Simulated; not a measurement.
# FeS, LDA: a self-consistent calculation at fixed positions

Program: an electronic-structure code (development build), plane waves with its own PAW datasets. The cell is a known structure type with other elements put in, then strained and with its atoms displaced. It was generated, and needn't be a real material.

## Input

Lengths are in Å, energies in eV and positions fractional. Keys for the starting density, mixing and convergence are left out.

```yaml
crystal:
  lattice:
    - [0.002765, 2.519862, 2.514848]
    - [2.480563, 0.005643, 2.51197]
    - [2.471357, 2.507777, 0.014849]
  atoms:
    - { symbol: Fe, position: [0.996898, 0.995625, 0.00227] }
    - { symbol: S, position: [0.495059, 0.508903, 0.495226] }
kpoints:
  mp_grid: { grid: [6, 6, 6], shift: [0.0, 0.0, 0.5] }
magnetization:
  spin_polarized: false
scf:
  occupations: { method: methfessel_paxton, width: 0.0132 }
  lower_state_search: "off"
hamiltonian:
  pseudopotentials: { kind: paw }
  xc: lda
basis:
  ecutwfc: 420
```

## Result

- Free energy: -5288.7315 eV per cell, -2644.3658 eV per atom (its zero depends on the PAW datasets)
- Energy extrapolated to zero smearing: -5288.7315 eV per cell
- Valence electrons: 22
- k-points at the start of the run: 108
- Spin: not polarised

Electrons near each atom are the smooth valence density's integral over a sphere (radii in Å: Fe 1.40, S 1.32). The spheres may overlap, only waves up to 11 Å⁻¹ are summed, and the values aren't ionic charges.

| Atom | Electrons |
|---|---|
| Fe 1 | 15.48 |
| S 2 | 5.30 |

Long-wave Fourier components of the smooth valence density, as the integral over the cell of the density times exp(-iG·r), in electrons:

| h k l | d, Å | Re | Im |
|---|---|---|---|
| 1 1 1 | 2.892 | 8.78 | 0.36 |
| 1 0 0 | 2.888 | 8.78 | 0.14 |
| 0 1 0 | 2.884 | 8.78 | 0.46 |
| 0 0 1 | 2.869 | 8.76 | -0.24 |
| 1 0 1 | 2.511 | 11.9 | 0.15 |
| 1 1 0 | 2.506 | 11.9 | 0.44 |
| 0 1 1 | 2.474 | 11.7 | 0.09 |
| 2 1 1 | 1.780 | 7.85 | 0.40 |
| 0 1 -1 | 1.768 | 7.78 | 0.28 |
| 1 2 1 | 1.765 | 7.74 | 0.43 |
| 1 -1 0 | 1.765 | 7.76 | -0.03 |
| 1 1 2 | 1.760 | 7.73 | 0.15 |
| 1 0 -1 | 1.756 | 7.70 | 0.25 |
| 2 0 1 | 1.515 | 6.04 | 0.16 |

This state isn't known to be the ground state. Spin polarisation was switched off, and a magnetic state may lie much lower.
